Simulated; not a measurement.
# Mn2Al2S4Br2, r2SCAN with spin-orbit coupling: a self-consistent calculation at fixed positions

Program: an electronic-structure code (development build), plane waves with its own PAW datasets. The cell is a known structure type with other elements put in, then strained and with its atoms displaced. It was generated, and needn't be a real material.

## Input

Lengths are in Å, energies in eV and positions fractional. Keys for the starting density, mixing and convergence are left out.

```yaml
crystal:
  lattice:
    - [-0.032219, 3.792361, -0.008357]
    - [6.307323, -1.949179, -0.007806]
    - [0.184269, 0.019398, -9.300087]
  atoms:
    - { symbol: Mn, position: [0.986174, 0.021088, 0.487387] }
    - { symbol: Al, position: [0.280777, 0.628968, 0.781558] }
    - { symbol: Al, position: [0.699437, 0.416, 0.182239] }
    - { symbol: S, position: [0.823519, 0.868676, 0.736028] }
    - { symbol: S, position: [0.10005, 0.162287, 0.276121] }
    - { symbol: Br, position: [0.342844, 0.737719, 0.443416] }
    - { symbol: Br, position: [0.693729, 0.318429, 0.585858] }
    - { symbol: S, position: [0.36279, 0.724173, 0.050375] }
    - { symbol: S, position: [0.635088, 0.302414, 0.966003] }
    - { symbol: Mn, position: [0.989625, 0.991489, 0.008076] }
kpoints:
  mp_grid: { grid: [5, 3, 2], shift: [0.5, 0.0, 0.0] }
magnetization:
  noncollinear: true
  spin_orbit: true
scf:
  occupations: { method: fermi_dirac, width: 0.0871 }
hamiltonian:
  pseudopotentials: { kind: paw_fr }
  xc: r2scan
basis:
  ecutwfc: 500
```

## Result

- Free energy: -18088.3376 eV per cell, -1808.8338 eV per atom (its zero depends on the PAW datasets)
- Energy extrapolated to zero smearing: -18088.1888 eV per cell
- Valence electrons: 74
- k-points at the start of the run: 16
- Spin: spinor wavefunctions, with every site's spin moment under 0.01 μB

Electrons near each atom are the smooth valence density's integral over a sphere (radii in Å: Mn 1.40, Al 1.40, S 1.32, Br 1.40). The spheres may overlap, only waves up to 11 Å⁻¹ are summed, and the values aren't ionic charges.

| Atom | Electrons |
|---|---|
| Mn 1 | 14.32 |
| Al 2 | 1.77 |
| Al 3 | 1.91 |
| S 4 | 5.36 |
| S 5 | 5.37 |
| Br 6 | 6.07 |
| Br 7 | 6.05 |
| S 8 | 5.23 |
| S 9 | 5.34 |
| Mn 10 | 13.92 |

Long-wave Fourier components of the smooth valence density, as its integral over the cell times exp(-iG·r), in electrons:

| h k l | d, Å | Re | Im |
|---|---|---|---|
| 0 0 1 | 9.300 | -0.68 | -1.13 |
| 0 1 0 | 6.289 | 24.8 | -0.58 |
| 0 1 1 | 5.263 | -3.85 | 0.02 |
| 0 1 -1 | 5.158 | 1.34 | 3.70 |
| 0 0 2 | 4.650 | 28.0 | -0.97 |
| 0 1 2 | 3.778 | 15.8 | 2.47 |
| 0 1 -2 | 3.701 | 18.0 | -2.12 |
| 1 -1 0 | 3.648 | 18.7 | 4.03 |
| 1 0 0 | 3.614 | 18.6 | 3.23 |
| 1 -1 -1 | 3.398 | -2.24 | -1.53 |
| 1 -1 1 | 3.393 | 3.51 | -4.52 |
| 1 0 1 | 3.380 | -9.25 | -2.35 |
| 1 0 -1 | 3.356 | 5.60 | 2.16 |
| 0 2 0 | 3.144 | 9.16 | 1.51 |

A later search on this cell and these settings reached a lower state, so the state above isn't the ground state.
